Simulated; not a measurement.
# Mg2Sb2Ba, r2SCAN: a self-consistent calculation at fixed positions

Program: an electronic-structure code (development build), plane waves with its own PAW datasets. The cell is strained, with displaced atoms. It was generated, and needn't be a real material.

## Input

Lengths are in Å, energies in eV and positions fractional. Keys for the starting density, mixing and convergence are left out.

```yaml
crystal:
  lattice:
    - [2.324593, 4.273229, -0.099352]
    - [-2.315675, 4.268081, -0.027413]
    - [-0.122161, -0.124281, 8.484027]
  atoms:
    - { symbol: Mg, position: [0.329486, 0.337962, 0.619479] }
    - { symbol: Mg, position: [0.670638, 0.672185, 0.371729] }
    - { symbol: Sb, position: [0.315258, 0.339214, 0.268484] }
    - { symbol: Sb, position: [0.678156, 0.664625, 0.733647] }
    - { symbol: Ba, position: [0.998311, 0.99719, 0.997145] }
kpoints:
  mp_grid: { grid: [5, 5, 2], shift: [0.5, 0.0, 0.5] }
magnetization:
  spin_polarized: false
scf:
  occupations: { method: fermi_dirac, width: 0.0214 }
  lower_state_search: "off"
hamiltonian:
  pseudopotentials: { kind: paw }
  xc: r2scan
basis:
  ecutwfc: 500
```

## Result

- Free energy: -22820.2140 eV per cell, -4564.0428 eV per atom (its zero depends on the PAW datasets)
- Energy extrapolated to zero smearing: -22820.2140 eV per cell
- Valence electrons: 60
- k-points at the start of the run: 25
- Spin: not polarised

Electrons near each atom are the smooth valence density's integral over a sphere (radii in Å: Mg 1.40, Sb 1.40, Ba 1.40). The spheres may overlap, only waves up to 11 Å⁻¹ are summed, and the values aren't ionic charges.

| Atom | Electrons |
|---|---|
| Mg 1 | 8.79 |
| Mg 2 | 8.80 |
| Sb 3 | 13.25 |
| Sb 4 | 13.23 |
| Ba 5 | 7.33 |

Long-wave Fourier components of the smooth valence density, as its integral over the cell times exp(-iG·r), in electrons:

| h k l | d, Å | Re | Im |
|---|---|---|---|
| 0 0 1 | 8.478 | -7.96 | -0.19 |
| 1 1 0 | 4.269 | -15.7 | 0.32 |
| 0 0 2 | 4.239 | -16.6 | 0.51 |
| 1 0 0 | 4.079 | -11.6 | -0.14 |
| 0 1 0 | 4.074 | -14.2 | 0.48 |
| 1 1 -1 | 3.859 | 3.54 | -1.11 |
| 1 1 1 | 3.769 | 20.1 | 0.27 |
| 1 0 -1 | 3.735 | 20.5 | 0.64 |
| 0 1 1 | 3.689 | 2.87 | 0.42 |
| 0 1 -1 | 3.654 | 19.5 | 0.13 |
| 1 0 1 | 3.619 | 1.41 | 0.28 |
| 1 1 -2 | 3.053 | 4.46 | 1.34 |
| 1 0 -2 | 3.000 | 19.5 | -0.64 |
| 1 1 2 | 2.965 | 21.6 | 0.44 |

This state isn't known to be the ground state.
